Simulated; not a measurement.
# HgRbI3, r2SCAN: a self-consistent calculation at fixed positions

Program: an electronic-structure code (development build), plane waves with its own PAW datasets. The cell is a known structure type with other elements put in, at an estimated volume. It was generated, and needn't be a real material.

## Input

Lengths are in Å, energies in eV and positions fractional. Keys for the starting density, mixing and convergence are left out.

```yaml
crystal:
  lattice:
    - [6.056035, 0.0, 0.0]
    - [0.0, 6.056035, 0.0]
    - [0.0, 0.0, 6.056035]
  atoms:
    - { symbol: Hg, position: [0.0, 0.0, 0.0] }
    - { symbol: Rb, position: [0.5, 0.5, 0.5] }
    - { symbol: I, position: [0.5, 0.0, 0.0] }
    - { symbol: I, position: [0.0, 0.5, 0.0] }
    - { symbol: I, position: [0.0, 0.0, 0.5] }
kpoints:
  mp_grid: { grid: [3, 3, 3], shift: [0.5, 0.5, 0.5] }
magnetization:
  spin_polarized: false
scf:
  occupations: { method: fermi_dirac }
  lower_state_search: "off"
hamiltonian:
  pseudopotentials: { kind: paw }
  xc: r2scan
basis:
  ecutwfc: 500
```

## Result

- Free energy: -39694.0321 eV per cell, -7938.8064 eV per atom (its zero depends on the PAW datasets)
- Energy extrapolated to zero smearing: -39694.0019 eV per cell
- Valence electrons: 80
- k-points at the start of the run: 4
- Spin: not polarised

Electrons near each atom are the smooth valence density's integral over a sphere (radii in Å: Hg 1.40, Rb 1.40, I 1.40). The spheres may overlap, only waves up to 11 Å⁻¹ are summed, and the values aren't ionic charges.

| Atom | Electrons |
|---|---|
| Hg 1 | 18.43 |
| Rb 2 | 7.42 |
| I 3 | 15.08 |
| I 4 | 15.08 |
| I 5 | 15.08 |

Long-wave Fourier components of the smooth valence density, as its integral over the cell times exp(-iG·r), in electrons:

| h k l | d, Å | Re | Im |
|---|---|---|---|
| 0 0 1 | 6.056 | 25.2 | 0.00 |
| 0 1 0 | 6.056 | 25.2 | 0.00 |
| 1 0 0 | 6.056 | 25.2 | 0.00 |
| 0 1 1 | 4.282 | 8.35 | 0.00 |
| 0 1 -1 | 4.282 | 8.35 | 0.00 |
| 1 0 1 | 4.282 | 8.35 | 0.00 |
| 1 0 -1 | 4.282 | 8.35 | 0.00 |
| 1 1 0 | 4.282 | 8.35 | 0.00 |
| 1 -1 0 | 4.282 | 8.35 | 0.00 |
| 1 1 1 | 3.497 | -25.2 | 0.00 |
| 1 1 -1 | 3.497 | -25.2 | 0.00 |
| 1 -1 1 | 3.497 | -25.2 | 0.00 |
| 1 -1 -1 | 3.497 | -25.2 | 0.00 |
| 0 0 2 | 3.028 | 47.3 | 0.00 |

This state isn't known to be the ground state.
